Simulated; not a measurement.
# Si6N8, RPBE: a self-consistent calculation at fixed positions

Program: an electronic-structure code (development build), plane waves with its own PAW datasets. The cell matches entry 2102552 of the Crystallography Open Database, at 1.013 times its volume per atom.

## Input

Lengths are in Å, energies in eV and positions fractional. Keys for the starting density, mixing and convergence are left out.

```yaml
crystal:
  lattice:
    - [7.6345041, 0.0, 0.0]
    - [-3.81725205, 6.61167238, 0.0]
    - [0.0, 0.0, 2.91871767]
  atoms:
    - { symbol: Si, position: [0.76848, 0.17457, 0.25] }
    - { symbol: Si, position: [0.59391, 0.76848, 0.75] }
    - { symbol: Si, position: [0.82543, 0.59391, 0.25] }
    - { symbol: Si, position: [0.23152, 0.82543, 0.75] }
    - { symbol: Si, position: [0.40609, 0.23152, 0.25] }
    - { symbol: Si, position: [0.17457, 0.40609, 0.75] }
    - { symbol: "N", position: [0.03049, 0.33026, 0.25] }
    - { symbol: "N", position: [0.70023, 0.03049, 0.75] }
    - { symbol: "N", position: [0.66974, 0.70023, 0.25] }
    - { symbol: "N", position: [0.96951, 0.66974, 0.75] }
    - { symbol: "N", position: [0.29977, 0.96951, 0.25] }
    - { symbol: "N", position: [0.33026, 0.29977, 0.75] }
    - { symbol: "N", position: [0.66666, 0.33333, 0.25] }
    - { symbol: "N", position: [0.33333, 0.66666, 0.75] }
kpoints:
  mp_grid: { grid: [3, 3, 6], shift: [0.0, 0.0, 0.0] }
magnetization:
  spin_polarized: false
scf:
  occupations: { method: fermi_dirac }
  lower_state_search: "off"
hamiltonian:
  pseudopotentials: { kind: paw }
  xc: rpbe
basis:
  ecutwfc: 420
```

## Result

- Free energy: -6931.8162 eV per cell, -495.1297 eV per atom (its zero depends on the PAW datasets)
- Energy extrapolated to zero smearing: -6931.8162 eV per cell
- Valence electrons: 64
- k-points at the start of the run: 12
- Spin: not polarised

Electrons near each atom are the smooth valence density's integral over a sphere (radii in Å: Si 1.40, N 1.02). The spheres may overlap, only waves up to 11 Å⁻¹ are summed, and the values aren't ionic charges.

| Atom | Electrons |
|---|---|
| Si 1 | 5.59 |
| Si 2 | 5.59 |
| Si 3 | 5.59 |
| Si 4 | 5.59 |
| Si 5 | 5.59 |
| Si 6 | 5.59 |
| N 7 | 5.34 |
| N 8 | 5.34 |
| N 9 | 5.34 |
| N 10 | 5.34 |
| N 11 | 5.34 |
| N 12 | 5.34 |
| N 13 | 5.36 |
| N 14 | 5.36 |

Long-wave Fourier components of the smooth valence density, as its integral over the cell times exp(-iG·r), in electrons:

| h k l | d, Å | Re | Im |
|---|---|---|---|
| 0 1 0 | 6.612 | -4.42 | 0.00 |
| 1 0 0 | 6.612 | -4.42 | 0.00 |
| 1 -1 0 | 6.612 | -4.42 | 0.00 |
| 1 1 0 | 3.817 | -5.41 | 0.00 |
| 1 -2 0 | 3.817 | -5.41 | 0.00 |
| 2 -1 0 | 3.817 | -5.41 | 0.00 |
| 0 2 0 | 3.306 | -9.78 | 0.00 |
| 2 0 0 | 3.306 | -9.78 | 0.00 |
| 2 -2 0 | 3.306 | -9.78 | 0.00 |
| 0 1 1 | 2.670 | -5.59 | 0.00 |
| 0 1 -1 | 2.670 | 5.59 | 0.00 |
| 1 0 1 | 2.670 | 5.59 | 0.00 |
| 1 0 -1 | 2.670 | -5.59 | 0.00 |
| 1 -1 1 | 2.670 | -5.59 | 0.00 |

This state isn't known to be the ground state.
